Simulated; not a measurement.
# Pd2SnMn, r2SCAN: a self-consistent calculation at fixed positions

Program: an electronic-structure code (development build), plane waves with its own PAW datasets. The cell is strained, with displaced atoms. It was generated, and needn't be a real material.

## Input

Lengths are in Å, energies in eV and positions fractional. Keys for the starting density, mixing and convergence are left out.

```yaml
crystal:
  lattice:
    - [0.021858, 3.217557, 3.190291]
    - [3.263153, -0.020566, 3.232716]
    - [3.273856, 3.270684, -0.03127]
  atoms:
    - { symbol: Pd, position: [0.420999, 0.494575, 0.528286] }
    - { symbol: Sn, position: [0.743491, 0.754148, 0.782651] }
    - { symbol: Mn, position: [0.217874, 0.21202, 0.26745] }
    - { symbol: Pd, position: [0.951182, 0.079692, 0.858745] }
kpoints:
  mp_grid: { grid: [5, 5, 5], shift: [0.0, 0.0, 0.5] }
magnetization:
  spin_polarized: false
scf:
  occupations: { method: fermi_dirac }
  lower_state_search: "off"
hamiltonian:
  pseudopotentials: { kind: paw }
  xc: r2scan
basis:
  ecutwfc: 500
```

## Result

- Free energy: -23911.6718 eV per cell, -5977.9180 eV per atom (its zero depends on the PAW datasets)
- Energy extrapolated to zero smearing: -23911.5480 eV per cell
- Valence electrons: 65
- k-points at the start of the run: 63
- Spin: not polarised

Electrons near each atom are the smooth valence density's integral over a sphere (radii in Å: Pd 1.40, Sn 1.40, Mn 1.40). The spheres may overlap, only waves up to 11 Å⁻¹ are summed, and the values aren't ionic charges.

| Atom | Electrons |
|---|---|
| Pd 1 | 17.43 |
| Sn 2 | 12.48 |
| Mn 3 | 14.38 |
| Pd 4 | 17.64 |

Long-wave Fourier components of the smooth valence density, as the integral over the cell of the density times exp(-iG·r), in electrons:

| h k l | d, Å | Re | Im |
|---|---|---|---|
| 0 0 1 | 3.785 | -4.16 | 10.7 |
| 0 1 0 | 3.769 | 1.35 | -8.70 |
| 1 1 1 | 3.736 | -7.94 | 5.59 |
| 1 0 0 | 3.703 | 2.91 | -4.21 |
| 0 1 1 | 3.257 | 4.48 | 3.50 |
| 1 0 1 | 3.254 | -3.15 | 15.9 |
| 1 1 0 | 3.227 | 4.29 | -0.89 |
| 0 1 -1 | 2.317 | 24.7 | -2.90 |
| 1 1 2 | 2.314 | 22.9 | 10.0 |
| 1 2 1 | 2.296 | 30.2 | 8.38 |
| 1 -1 0 | 2.291 | 28.7 | 10.5 |
| 1 0 -1 | 2.288 | 28.4 | 4.78 |
| 2 1 1 | 2.265 | 23.7 | 17.3 |
| 1 0 2 | 1.978 | -12.5 | 7.92 |

This state isn't known to be the ground state. Spin polarisation was switched off, and a magnetic state may lie much lower.
